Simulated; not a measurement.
# Au8Se15Sn4, PBE: a self-consistent calculation at fixed positions

Program: an electronic-structure code (development build), plane waves with its own PAW datasets. The cell is a crystal's, with a point defect. It was generated, and needn't be a real material.

## Input

Lengths are in Å, energies in eV and positions fractional. Keys for the starting density, mixing and convergence are left out.

```yaml
crystal:
  lattice:
    - [-2.86636, 8.610061, 5.765934]
    - [8.682141, -2.834717, 5.754512]
    - [2.927229, 2.895586, -5.773846]
  atoms:
    - { symbol: Au, position: [0.238701, 0.255548, 0.498658] }
    - { symbol: Au, position: [0.234275, 0.747899, 0.995119] }
    - { symbol: Au, position: [0.750937, 0.246977, 0.997405] }
    - { symbol: Au, position: [0.741414, 0.75854, 0.485459] }
    - { symbol: Au, position: [0.118095, 0.389046, 0.021888] }
    - { symbol: Au, position: [0.121469, 0.868181, 0.499949] }
    - { symbol: Au, position: [0.627669, 0.377339, 0.487449] }
    - { symbol: Au, position: [0.64053, 0.884627, 0.00827] }
    - { symbol: Se, position: [0.448681, 0.136679, 0.373744] }
    - { symbol: Se, position: [0.442348, 0.654714, 0.866965] }
    - { symbol: Se, position: [0.938085, 0.154786, 0.863262] }
    - { symbol: Se, position: [0.950579, 0.654104, 0.360679] }
    - { symbol: Se, position: [0.350684, 0.830615, 0.411098] }
    - { symbol: Se, position: [0.835794, 0.339029, 0.398566] }
    - { symbol: Se, position: [0.844182, 0.818609, 0.892213] }
    - { symbol: Se, position: [0.174827, 0.453802, 0.406816] }
    - { symbol: Se, position: [0.191513, 0.968483, 0.918193] }
    - { symbol: Se, position: [0.68712, 0.45266, 0.89526] }
    - { symbol: Se, position: [0.658902, 0.944404, 0.393298] }
    - { symbol: Se, position: [0.050996, 0.066494, 0.311027] }
    - { symbol: Se, position: [0.048966, 0.57955, 0.839341] }
    - { symbol: Se, position: [0.541448, 0.071391, 0.829516] }
    - { symbol: Se, position: [0.545815, 0.565763, 0.305418] }
    - { symbol: Sn, position: [0.3628, 0.132383, 0.996158] }
    - { symbol: Sn, position: [0.360652, 0.628328, 0.492076] }
    - { symbol: Sn, position: [0.854545, 0.111503, 0.485862] }
    - { symbol: Sn, position: [0.882644, 0.628301, 0.002907] }
kpoints:
  mp_grid: { grid: [2, 2, 3], shift: [0.5, 0.5, 0.0] }
magnetization:
  spin_polarized: false
scf:
  occupations: { method: methfessel_paxton, width: 0.0727 }
  lower_state_search: "off"
hamiltonian:
  pseudopotentials: { kind: paw }
  xc: pbe
basis:
  ecutwfc: 420
```

## Result

- Free energy: -211324.2166 eV per cell, -7826.8228 eV per atom (its zero depends on the PAW datasets)
- Energy extrapolated to zero smearing: -211324.2157 eV per cell
- Valence electrons: 448
- k-points at the start of the run: 6
- Spin: not polarised

Electrons near each atom are the smooth valence density's integral over a sphere (radii in Å: Au 1.40, Se 1.40, Sn 1.40). The spheres may overlap, only waves up to 11 Å⁻¹ are summed, and the values aren't ionic charges.

| Atom | Electrons |
|---|---|
| Au 1 | 17.72 |
| Au 2 | 17.78 |
| Au 3 | 17.77 |
| Au 4 | 17.76 |
| Au 5 | 17.67 |
| Au 6 | 17.66 |
| Au 7 | 17.68 |
| Au 8 | 17.68 |
| Se 9 | 14.78 |
| Se 10 | 14.84 |
| Se 11 | 14.90 |
| Se 12 | 14.97 |
| Se 13 | 14.97 |
| Se 14 | 14.89 |
| Se 15 | 15.02 |
| Se 16 | 15.07 |
| Se 17 | 15.12 |
| Se 18 | 14.94 |
| Se 19 | 15.06 |
| Se 20 | 14.82 |
| Se 21 | 15.14 |
| Se 22 | 14.88 |
| Se 23 | 14.84 |
| Sn 24 | 12.41 |
| Sn 25 | 12.44 |
| Sn 26 | 12.29 |
| Sn 27 | 12.58 |

Long-wave Fourier components of the smooth valence density, as its integral over the cell times exp(-iG·r), in electrons:

| h k l | d, Å | Re | Im |
|---|---|---|---|
| 0 1 0 | 10.356 | 7.55 | 17.3 |
| 1 0 0 | 10.290 | 10.5 | 13.2 |
| 1 -1 0 | 8.129 | -23.1 | 0.05 |
| 0 0 1 | 6.702 | -7.97 | -17.2 |
| 1 1 0 | 6.681 | 1.30 | -7.87 |
| 1 0 -1 | 6.420 | 18.3 | 5.92 |
| 0 1 -1 | 6.397 | 10.3 | 3.00 |
| 1 1 -1 | 5.767 | -9.49 | -15.7 |
| 1 -1 -1 | 5.192 | -38.6 | 8.87 |
| 0 2 0 | 5.178 | -18.2 | -10.3 |
| 1 -1 1 | 5.151 | -29.5 | -11.7 |
| 2 0 0 | 5.145 | -31.3 | -26.4 |
| 0 1 1 | 5.081 | -2.13 | 12.1 |
| 1 0 1 | 5.053 | 7.43 | 12.9 |

This state isn't known to be the ground state.
